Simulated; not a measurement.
# ReO6MgSr2C2Cs2Pt, a composed functional: a self-consistent calculation at fixed positions

Program: an electronic-structure code (development build), plane waves with its own PAW datasets. The cell is a stack of two films. It was generated, and needn't be a real material.

## Input

Lengths are in Å, energies in eV and positions fractional. Keys for the starting density, mixing and convergence are left out.

```yaml
crystal:
  lattice:
    - [5.712358, -0.031205, 0.011357]
    - [0.013922, -5.50258, -0.016952]
    - [0.019508, 0.03014, 9.79623]
  atoms:
    - { symbol: Re, position: [0.96296, 0.906652, 0.325763] }
    - { symbol: O, position: [0.211868, 0.180488, 0.30999] }
    - { symbol: O, position: [0.952479, 0.917281, 0.110469] }
    - { symbol: O, position: [0.69859, 0.685015, 0.32524] }
    - { symbol: O, position: [0.441776, 0.432877, 0.101898] }
    - { symbol: Mg, position: [0.461783, 0.425052, 0.32213] }
    - { symbol: O, position: [0.189338, 0.67378, 0.316637] }
    - { symbol: O, position: [0.70675, 0.168298, 0.322486] }
    - { symbol: Sr, position: [0.439282, 0.928198, 0.10215] }
    - { symbol: Sr, position: [0.937555, 0.420024, 0.113752] }
    - { symbol: C, position: [0.469911, 0.526675, 0.717008] }
    - { symbol: C, position: [0.502937, 0.769414, 0.723717] }
    - { symbol: Cs, position: [0.986382, 0.421204, 0.558036] }
    - { symbol: Cs, position: [0.015615, 0.890895, 0.866466] }
    - { symbol: Pt, position: [0.478818, 0.14685, 0.705535] }
kpoints:
  mp_grid: { grid: [3, 3, 2], shift: [0.0, 0.0, 0.5] }
magnetization:
  spin_polarized: false
scf:
  occupations: { method: fermi_dirac, width: 0.0306 }
  lower_state_search: "off"
hamiltonian:
  pseudopotentials: { kind: paw }
  xc: { exchange: { rpw86: 0.24, pbe: 0.76 }, correlation: lyp }
basis:
  ecutwfc: 420
```

## Result

- Free energy: -47716.9816 eV per cell, -3181.1321 eV per atom (its zero depends on the PAW datasets)
- Energy extrapolated to zero smearing: -47716.9572 eV per cell
- Valence electrons: 125
- k-points at the start of the run: 9
- Spin: not polarised

Electrons near each atom are the smooth valence density's integral over a sphere (radii in Å: Re 1.40, O 0.95, Mg 1.40, Sr 1.40, C 1.06, Cs 1.40, Pt 1.40). The spheres may overlap, only waves up to 11 Å⁻¹ are summed, and the values aren't ionic charges.

| Atom | Electrons |
|---|---|
| Re 1 | 13.96 |
| O 2 | 5.64 |
| O 3 | 5.62 |
| O 4 | 5.67 |
| O 5 | 5.53 |
| Mg 6 | 9.73 |
| O 7 | 5.75 |
| O 8 | 5.64 |
| Sr 9 | 7.96 |
| Sr 10 | 7.98 |
| C 11 | 4.01 |
| C 12 | 4.03 |
| Cs 13 | 6.71 |
| Cs 14 | 6.75 |
| Pt 15 | 16.97 |

Long-wave Fourier components of the smooth valence density, as its integral over the cell times exp(-iG·r), in electrons:

| h k l | d, Å | Re | Im |
|---|---|---|---|
| 0 0 1 | 9.796 | -5.39 | -28.2 |
| 1 0 0 | 5.712 | -6.56 | -2.30 |
| 0 1 0 | 5.502 | 8.09 | -4.49 |
| 1 0 1 | 4.943 | 4.83 | -19.4 |
| 1 0 -1 | 4.926 | -1.29 | 16.0 |
| 0 0 2 | 4.898 | -35.7 | -0.38 |
| 0 1 -1 | 4.810 | -3.36 | 0.65 |
| 0 1 1 | 4.785 | 12.3 | 11.6 |
| 1 1 0 | 3.979 | 4.43 | 18.3 |
| 1 -1 0 | 3.947 | 10.5 | -14.4 |
| 1 0 2 | 3.726 | 14.3 | 13.7 |
| 1 0 -2 | 3.711 | 18.1 | -8.93 |
| 1 1 -1 | 3.688 | -1.13 | 10.0 |
| 1 1 1 | 3.684 | 5.89 | -19.6 |

This state isn't known to be the ground state.
